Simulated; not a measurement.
# Ge2Zn2P4, PBE: a self-consistent calculation at fixed positions

Program: an electronic-structure code (development build), plane waves with its own PAW datasets. The cell is strained, with displaced atoms. It was generated, and needn't be a real material.

## Input

Lengths are in Å, energies in eV and positions fractional. Keys for the starting density, mixing and convergence are left out.

```yaml
crystal:
  lattice:
    - [-0.139277, 5.508706, 0.110354]
    - [5.543212, -0.139277, -0.043169]
    - [2.744504, 2.575977, -5.446727]
  atoms:
    - { symbol: Ge, position: [0.504419, 0.496816, 0.000101] }
    - { symbol: Ge, position: [0.247316, 0.745656, 0.50399] }
    - { symbol: Zn, position: [0.009267, 0.002663, 0.996011] }
    - { symbol: Zn, position: [0.745172, 0.247633, 0.500438] }
    - { symbol: P, position: [0.369467, 0.385646, 0.751422] }
    - { symbol: P, position: [0.613438, 0.118855, 0.24838] }
    - { symbol: P, position: [0.868248, 0.859905, 0.756271] }
    - { symbol: P, position: [0.142345, 0.632878, 0.241823] }
kpoints:
  mp_grid: { grid: [4, 4, 4], shift: [0.0, 0.0, 0.0] }
magnetization:
  spin_polarized: false
scf:
  occupations: { method: fermi_dirac }
  lower_state_search: "off"
hamiltonian:
  pseudopotentials: { kind: paw }
  xc: pbe
basis:
  ecutwfc: 420
```

## Result

- Free energy: -18252.3032 eV per cell, -2281.5379 eV per atom (its zero depends on the PAW datasets)
- Energy extrapolated to zero smearing: -18252.3027 eV per cell
- Valence electrons: 72
- k-points at the start of the run: 36
- Spin: not polarised

Electrons near each atom are the smooth valence density's integral over a sphere (radii in Å: Ge 1.40, Zn 1.40, P 1.39). The spheres may overlap, only waves up to 11 Å⁻¹ are summed, and the values aren't ionic charges.

| Atom | Electrons |
|---|---|
| Ge 1 | 13.18 |
| Ge 2 | 13.16 |
| Zn 3 | 11.45 |
| Zn 4 | 11.34 |
| P 5 | 4.65 |
| P 6 | 4.62 |
| P 7 | 4.60 |
| P 8 | 4.59 |

Long-wave Fourier components of the smooth valence density, as its integral over the cell times exp(-iG·r), in electrons:

| h k l | d, Å | Re | Im |
|---|---|---|---|
| 0 0 1 | 5.477 | 0.40 | 0.58 |
| 1 0 0 | 4.995 | -2.14 | -2.23 |
| 0 1 1 | 4.970 | -1.84 | -2.10 |
| 0 1 0 | 4.914 | -1.88 | 1.72 |
| 1 0 1 | 4.840 | -1.43 | 1.90 |
| 1 -1 0 | 4.004 | -0.04 | -0.75 |
| 1 1 1 | 3.808 | -0.03 | -1.28 |
| 1 -1 -1 | 3.293 | 38.0 | -9.44 |
| 1 -1 1 | 3.174 | 37.1 | 7.23 |
| 1 1 0 | 3.153 | 36.9 | 8.03 |
| 1 1 2 | 3.101 | 36.9 | -7.69 |
| 1 0 -1 | 3.099 | -1.00 | 0.45 |
| 0 1 2 | 3.068 | -0.71 | 1.14 |
| 0 1 -1 | 3.029 | -0.71 | -1.27 |

This state isn't known to be the ground state.
